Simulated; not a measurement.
# InLi2Au, LDA with spin-orbit coupling: a self-consistent calculation at fixed positions

Program: an electronic-structure code (development build), plane waves with its own PAW datasets. The cell is strained, with displaced atoms. It was generated, and needn't be a real material.

## Input

Lengths are in Å, energies in eV and positions fractional. Keys for the starting density, mixing and convergence are left out.

```yaml
crystal:
  lattice:
    - [-0.009207, 3.24843, 3.231819]
    - [3.226979, 0.006386, 3.216226]
    - [3.223119, 3.228976, 0.010247]
  atoms:
    - { symbol: In, position: [0.027619, 0.997535, 0.041212] }
    - { symbol: Li, position: [0.24475, 0.294408, 0.246644] }
    - { symbol: Au, position: [0.710568, 0.800824, 0.736352] }
    - { symbol: Li, position: [0.537664, 0.45476, 0.560577] }
kpoints:
  mp_grid: { grid: [5, 5, 5], shift: [0.0, 0.0, 0.5] }
magnetization:
  noncollinear: true
  spin_orbit: true
scf:
  occupations: { method: fermi_dirac }
hamiltonian:
  pseudopotentials: { kind: paw_fr }
  xc: lda
basis:
  ecutwfc: 420
```

## Result

- Free energy: -18764.9565 eV per cell, -4691.2391 eV per atom (its zero depends on the PAW datasets)
- Energy extrapolated to zero smearing: -18764.9335 eV per cell
- Valence electrons: 38
- k-points at the start of the run: 63
- Spin: spinor wavefunctions, with every site's spin moment under 0.01 μB

Electrons near each atom are the smooth valence density's integral over a sphere (radii in Å: In 1.40, Li 1.40, Au 1.40). The spheres may overlap, only waves up to 11 Å⁻¹ are summed, and the values aren't ionic charges.

| Atom | Electrons |
|---|---|
| In 1 | 11.67 |
| Li 2 | 2.75 |
| Au 3 | 17.96 |
| Li 4 | 2.88 |

Long-wave Fourier components of the smooth valence density, as its integral over the cell times exp(-iG·r), in electrons:

| h k l | d, Å | Re | Im |
|---|---|---|---|
| 1 0 0 | 3.744 | 3.43 | 10.3 |
| 1 1 1 | 3.730 | 6.85 | -14.7 |
| 0 1 0 | 3.720 | 10.7 | 10.6 |
| 0 0 1 | 3.715 | 5.52 | 10.1 |
| 1 0 1 | 3.235 | -4.79 | -8.71 |
| 0 1 1 | 3.230 | -4.22 | 1.25 |
| 1 1 0 | 3.219 | -4.38 | 0.20 |
| 2 1 1 | 2.291 | 15.9 | -2.08 |
| 1 -1 0 | 2.290 | 15.6 | 3.24 |
| 1 0 -1 | 2.282 | 17.2 | 2.10 |
| 1 1 2 | 2.281 | 15.6 | -4.02 |
| 1 2 1 | 2.278 | 16.2 | -5.59 |
| 0 1 -1 | 2.273 | 15.9 | -1.33 |
| 2 0 1 | 1.956 | 6.36 | -5.62 |

This state isn't known to be the ground state.
